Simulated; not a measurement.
# Sb3Se4I4, PBE +U: a self-consistent calculation at fixed positions

Program: an electronic-structure code (development build), plane waves with its own PAW datasets. The cell is a crystal's, with a point defect. It was generated, and needn't be a real material.

## Input

Lengths are in Å, energies in eV and positions fractional. Keys for the starting density, mixing and convergence are left out.

```yaml
crystal:
  lattice:
    - [8.707021, -0.028471, 0.180525]
    - [-0.013509, 4.09849, -0.070479]
    - [0.216098, -0.17781, 10.495991]
  atoms:
    - { symbol: Sb, position: [0.362653, 0.742493, 0.5929] }
    - { symbol: Sb, position: [0.608451, 0.31852, 0.392728] }
    - { symbol: Sb, position: [0.857684, 0.808406, 0.88483] }
    - { symbol: Se, position: [0.848864, 0.246364, 0.045068] }
    - { symbol: Se, position: [0.702989, 0.753084, 0.553324] }
    - { symbol: Se, position: [0.327397, 0.296568, 0.46912] }
    - { symbol: Se, position: [0.206347, 0.750993, 0.964644] }
    - { symbol: I, position: [0.501877, 0.207375, 0.803454] }
    - { symbol: I, position: [0.015378, 0.749031, 0.356547] }
    - { symbol: I, position: [0.008721, 0.237132, 0.651203] }
    - { symbol: I, position: [0.463985, 0.687167, 0.167302] }
kpoints:
  mp_grid: { grid: [2, 5, 2], shift: [0.5, 0.0, 0.5] }
magnetization:
  spin_polarized: false
scf:
  occupations: { method: fermi_dirac }
  lower_state_search: "off"
hamiltonian:
  pseudopotentials: { kind: paw }
  xc: pbe
  hubbard:
    projectors: all-electron-ortho-atomic
    sites: [{ species: I, l: p, u_eff: 6.75 }]
basis:
  ecutwfc: 420
```

## Result

- Free energy: -71371.2578 eV per cell, -6488.2962 eV per atom (its zero depends on the PAW datasets)
- Energy extrapolated to zero smearing: -71371.1022 eV per cell
- Valence electrons: 177
- k-points at the start of the run: 10
- Spin: not polarised

Electrons near each atom are the smooth valence density's integral over a sphere (radii in Å: Sb 1.40, Se 1.40, I 1.40). The spheres may overlap, only waves up to 11 Å⁻¹ are summed, and the values aren't ionic charges.

| Atom | Electrons |
|---|---|
| Sb 1 | 13.10 |
| Sb 2 | 12.93 |
| Sb 3 | 12.84 |
| Se 4 | 14.86 |
| Se 5 | 14.77 |
| Se 6 | 15.29 |
| Se 7 | 14.41 |
| I 8 | 15.19 |
| I 9 | 15.15 |
| I 10 | 15.19 |
| I 11 | 15.11 |

Eigenvalues of the Hubbard occupation matrices (for one spin):

- I 8 5p: 0.91 0.93 0.94
- I 9 5p: 0.89 0.95 0.97
- I 10 5p: 0.88 0.94 0.95
- I 11 5p: 0.75 0.97 0.98

Long-wave Fourier components of the smooth valence density, as its integral over the cell times exp(-iG·r), in electrons:

| h k l | d, Å | Re | Im |
|---|---|---|---|
| 0 0 1 | 10.485 | -18.2 | 11.1 |
| 1 0 0 | 8.701 | -9.09 | 1.94 |
| 1 0 1 | 6.835 | 12.6 | 10.7 |
| 1 0 -1 | 6.564 | 13.4 | 2.10 |
| 0 0 2 | 5.242 | 30.2 | 4.82 |
| 1 0 2 | 4.574 | 4.22 | 4.13 |
| 1 0 -2 | 4.411 | 8.67 | -7.82 |
| 2 0 0 | 4.351 | 15.9 | 21.4 |
| 0 1 0 | 4.097 | -4.76 | 10.7 |
| 2 0 1 | 4.078 | -10.8 | 9.06 |
| 2 0 -1 | 3.961 | 0.96 | 17.9 |
| 0 1 -1 | 3.860 | -1.46 | -6.38 |
| 0 1 1 | 3.773 | 18.1 | 20.4 |
| 1 -1 0 | 3.714 | 1.07 | -0.43 |

This state isn't known to be the ground state.
